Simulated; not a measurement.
# Cd2In4O8, PBE: a self-consistent calculation at fixed positions

Program: an electronic-structure code (development build), plane waves with its own PAW datasets. The cell is a crystal's, with a point defect. It was generated, and needn't be a real material.

## Input

Lengths are in Å, energies in eV and positions fractional. Keys for the starting density, mixing and convergence are left out.

```yaml
crystal:
  lattice:
    - [0.051128, 4.464404, 4.50218]
    - [4.415589, 0.037244, 4.516065]
    - [4.392633, 4.455332, 0.0602]
  atoms:
    - { symbol: Cd, position: [0.647834, 0.635165, 0.594808] }
    - { symbol: In, position: [0.148047, 0.64223, 0.624656] }
    - { symbol: In, position: [0.622418, 0.645052, 0.109791] }
    - { symbol: In, position: [0.626126, 0.152269, 0.619692] }
    - { symbol: O, position: [0.906766, 0.834969, 0.867587] }
    - { symbol: O, position: [0.854346, 0.3842, 0.389616] }
    - { symbol: O, position: [0.840978, 0.890089, 0.360194] }
    - { symbol: O, position: [0.371017, 0.853358, 0.407669] }
    - { symbol: O, position: [0.374534, 0.86716, 0.872748] }
    - { symbol: O, position: [0.419829, 0.372288, 0.385772] }
    - { symbol: O, position: [0.861579, 0.411777, 0.882261] }
    - { symbol: O, position: [0.397231, 0.399829, 0.856756] }
    - { symbol: Cd, position: [0.999472, 0.002606, 0.977593] }
    - { symbol: In, position: [0.260101, 0.239682, 0.281215] }
kpoints:
  mp_grid: { grid: [4, 4, 4], shift: [0.0, 0.5, 0.0] }
magnetization:
  spin_polarized: false
scf:
  occupations: { method: gaussian, width: 0.04 }
  lower_state_search: "off"
hamiltonian:
  pseudopotentials: { kind: paw }
  xc: pbe
basis:
  ecutwfc: 420
```

## Result

- Free energy: -43433.3752 eV per cell, -3102.3839 eV per atom (its zero depends on the PAW datasets)
- Energy extrapolated to zero smearing: -43433.3745 eV per cell
- Valence electrons: 140
- k-points at the start of the run: 32
- Spin: not polarised

Electrons near each atom are the smooth valence density's integral over a sphere (radii in Å: Cd 1.40, In 1.40, O 0.95). The spheres may overlap, only waves up to 11 Å⁻¹ are summed, and the values aren't ionic charges.

| Atom | Electrons |
|---|---|
| Cd 1 | 19.43 |
| In 2 | 12.06 |
| In 3 | 11.82 |
| In 4 | 11.85 |
| O 5 | 5.83 |
| O 6 | 5.77 |
| O 7 | 5.72 |
| O 8 | 5.84 |
| O 9 | 5.72 |
| O 10 | 5.79 |
| O 11 | 5.71 |
| O 12 | 5.71 |
| Cd 13 | 19.60 |
| In 14 | 11.71 |

Long-wave Fourier components of the smooth valence density, as its integral over the cell times exp(-iG·r), in electrons:

| h k l | d, Å | Re | Im |
|---|---|---|---|
| 1 1 1 | 5.175 | 6.10 | 5.28 |
| 0 1 0 | 5.118 | -3.38 | 13.1 |
| 1 0 0 | 5.096 | -4.64 | 12.2 |
| 0 0 1 | 5.083 | -7.48 | 11.4 |
| 1 1 0 | 4.478 | 9.17 | -7.34 |
| 1 0 1 | 4.441 | 13.3 | -2.33 |
| 0 1 1 | 4.378 | 6.32 | -3.50 |
| 2 1 1 | 3.170 | 16.1 | 6.13 |
| 1 2 1 | 3.157 | 15.9 | 0.77 |
| 0 1 -1 | 3.137 | 27.5 | 1.85 |
| 1 1 2 | 3.128 | 14.6 | -7.40 |
| 1 -1 0 | 3.108 | 26.9 | -5.13 |
| 1 0 -1 | 3.105 | 26.5 | -4.75 |
| 2 2 1 | 2.715 | 17.2 | -22.1 |

This state isn't known to be the ground state.
